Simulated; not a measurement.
# P4Co8, r2SCAN: a self-consistent calculation at fixed positions

Program: an electronic-structure code (development build), plane waves with its own PAW datasets. The cell is a slab in vacuum. It was generated, and needn't be a real material.

## Input

Lengths are in Å, energies in eV and positions fractional. Keys for the starting density, mixing and convergence are left out.

```yaml
crystal:
  lattice:
    - [6.614088, 0.0, 0.0]
    - [-0.122766, -6.658134, 0.0]
    - [0.0, 0.0, 19.66263662]
  atoms:
    - { symbol: P, position: [0.342045, 0.132656, 0.47648126] }
    - { symbol: P, position: [0.852453, 0.847551, 0.48075916] }
    - { symbol: P, position: [0.497746, 0.624633, 0.55166308] }
    - { symbol: P, position: [0.953918, 0.397505, 0.55796054] }
    - { symbol: Co, position: [0.07382, 0.060268, 0.55092277] }
    - { symbol: Co, position: [0.419156, 0.925845, 0.56770803] }
    - { symbol: Co, position: [0.76287, 0.556223, 0.49362955] }
    - { symbol: Co, position: [0.45996, 0.459261, 0.45379452] }
    - { symbol: Co, position: [0.544098, 0.825042, 0.43443055] }
    - { symbol: Co, position: [0.727771, 0.159745, 0.51359385] }
    - { symbol: Co, position: [0.05841, 0.290549, 0.43229197] }
    - { symbol: Co, position: [0.091915, 0.616387, 0.52066905] }
kpoints:
  mp_grid: { grid: [3, 3, 1], shift: [0.5, 0.0, 0.0] }
magnetization:
  spin_polarized: false
scf:
  occupations: { method: fermi_dirac, width: 0.067 }
  lower_state_search: "off"
hamiltonian:
  pseudopotentials: { kind: paw }
  xc: r2scan
efield:
  axis: 3
  dipole_correction: true
  amplitude: 0.038
basis:
  ecutwfc: 500
```

## Result

- Free energy: -44075.0860 eV per cell, -3672.9238 eV per atom (its zero depends on the PAW datasets)
- Energy extrapolated to zero smearing: -44074.9070 eV per cell
- Valence electrons: 156
- k-points at the start of the run: 5
- Spin: not polarised

Electrons near each atom are the smooth valence density's integral over a sphere (radii in Å: P 1.39, Co 1.39). The spheres may overlap, only waves up to 11 Å⁻¹ are summed, and the values aren't ionic charges.

| Atom | Electrons |
|---|---|
| P 1 | 4.60 |
| P 2 | 4.93 |
| P 3 | 4.82 |
| P 4 | 5.51 |
| Co 5 | 16.54 |
| Co 6 | 16.62 |
| Co 7 | 17.68 |
| Co 8 | 16.68 |
| Co 9 | 16.41 |
| Co 10 | 16.53 |
| Co 11 | 16.15 |
| Co 12 | 17.07 |

Long-wave Fourier components of the smooth valence density, as its integral over the cell times exp(-iG·r), in electrons:

| h k l | d, Å | Re | Im |
|---|---|---|---|
| 0 0 1 | 19.663 | -148 | -1.32 |
| 0 0 2 | 9.831 | 124 | 2.19 |
| 0 1 0 | 6.658 | -2.58 | -0.49 |
| 1 0 0 | 6.613 | -3.05 | 3.73 |
| 0 0 3 | 6.554 | -91.1 | -2.23 |
| 0 1 1 | 6.306 | 0.76 | 11.1 |
| 0 1 -1 | 6.306 | 6.68 | -10.0 |
| 1 0 1 | 6.268 | 5.64 | -0.22 |
| 1 0 -1 | 6.268 | -1.50 | -9.72 |
| 0 1 2 | 5.513 | -1.70 | -20.2 |
| 0 1 -2 | 5.513 | -12.1 | 19.0 |
| 1 0 2 | 5.487 | -5.87 | -1.02 |
| 1 0 -2 | 5.487 | 7.15 | 17.8 |
| 0 0 4 | 4.916 | 54.8 | 1.15 |

This state isn't known to be the ground state.
